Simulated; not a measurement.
# Eu6La2Bi4, PBE: a self-consistent calculation at fixed positions

Program: an electronic-structure code (development build), plane waves with its own PAW datasets. The cell is a known structure type with other elements put in, at an estimated volume. It was generated, and needn't be a real material.

## Input

Lengths are in Å, energies in eV and positions fractional. Keys for the starting density, mixing and convergence are left out.

```yaml
crystal:
  lattice:
    - [10.81510539, 0.0, 0.0]
    - [-2.70377635, 4.68308348, 0.0]
    - [0.0, 0.0, 8.6768162]
  atoms:
    - { symbol: Eu, position: [0.16665, 0.6667, 0.646] }
    - { symbol: Eu, position: [0.66665, 0.6667, 0.646] }
    - { symbol: Eu, position: [0.33335, 0.3333, 0.354] }
    - { symbol: Eu, position: [0.83335, 0.3333, 0.354] }
    - { symbol: Eu, position: [0.0, 0.0, 0.5] }
    - { symbol: Eu, position: [0.5, 0.0, 0.5] }
    - { symbol: La, position: [0.0, 0.0, 0.0] }
    - { symbol: La, position: [0.5, 0.0, 0.0] }
    - { symbol: Bi, position: [0.16665, 0.6667, 0.25575] }
    - { symbol: Bi, position: [0.66665, 0.6667, 0.25575] }
    - { symbol: Bi, position: [0.33335, 0.3333, 0.74425] }
    - { symbol: Bi, position: [0.83335, 0.3333, 0.74425] }
kpoints:
  mp_grid: { grid: [2, 4, 2], shift: [0.5, 0.0, 0.0] }
magnetization:
  spin_polarized: true
scf:
  occupations: { method: fermi_dirac }
hamiltonian:
  pseudopotentials: { kind: paw }
  xc: pbe
basis:
  ecutwfc: 420
```

## Result

- Free energy: -114691.5331 eV per cell, -9557.6278 eV per atom (its zero depends on the PAW datasets)
- Energy extrapolated to zero smearing: -114691.2862 eV per cell
- Valence electrons: 184
- k-points at the start of the run: 8
- Spin: collinear
- Total spin moment of the cell: about 47.0 μB

Electrons near each atom are the smooth valence density's integral over a sphere (radii in Å: Eu 1.40, La 1.40, Bi 1.40). The spheres may overlap, only waves up to 11 Å⁻¹ are summed, and the values aren't ionic charges. The spin moments are the program's own, from other spheres that don't overlap.

| Atom | Electrons | Spin moment, μB |
|---|---|---|
| Eu 1 | 14.90 | 7.01 |
| Eu 2 | 14.90 | 7.01 |
| Eu 3 | 14.90 | 7.01 |
| Eu 4 | 14.90 | 7.01 |
| Eu 5 | 14.91 | 7.22 |
| Eu 6 | 14.91 | 7.22 |
| La 7 | 8.08 | 0.46 |
| La 8 | 8.08 | 0.46 |
| Bi 9 | 12.94 | -0.07 |
| Bi 10 | 12.94 | -0.07 |
| Bi 11 | 12.94 | -0.07 |
| Bi 12 | 12.94 | -0.07 |

Long-wave Fourier components of the smooth valence density, as its integral over the cell times exp(-iG·r), in electrons:

| h k l | d, Å | Re | Im |
|---|---|---|---|
| 0 0 1 | 8.677 | -52.3 | 0.00 |
| 0 1 0 | 4.683 | -9.07 | 0.00 |
| 2 -1 0 | 4.683 | -9.13 | 0.00 |
| 2 0 0 | 4.683 | -9.07 | 0.00 |
| 0 0 2 | 4.338 | -18.4 | 0.00 |
| 0 1 1 | 4.121 | 6.11 | 0.00 |
| 0 1 -1 | 4.121 | 0.43 | 0.00 |
| 2 -1 1 | 4.121 | 6.12 | 0.00 |
| 2 -1 -1 | 4.121 | 0.46 | 0.00 |
| 2 0 1 | 4.121 | 0.43 | 0.00 |
| 2 0 -1 | 4.121 | 6.12 | 0.00 |
| 0 1 2 | 3.183 | 83.1 | 0.00 |
| 0 1 -2 | 3.183 | 19.0 | 0.00 |
| 2 -1 2 | 3.183 | 83.1 | 0.00 |

This state isn't known to be the ground state.
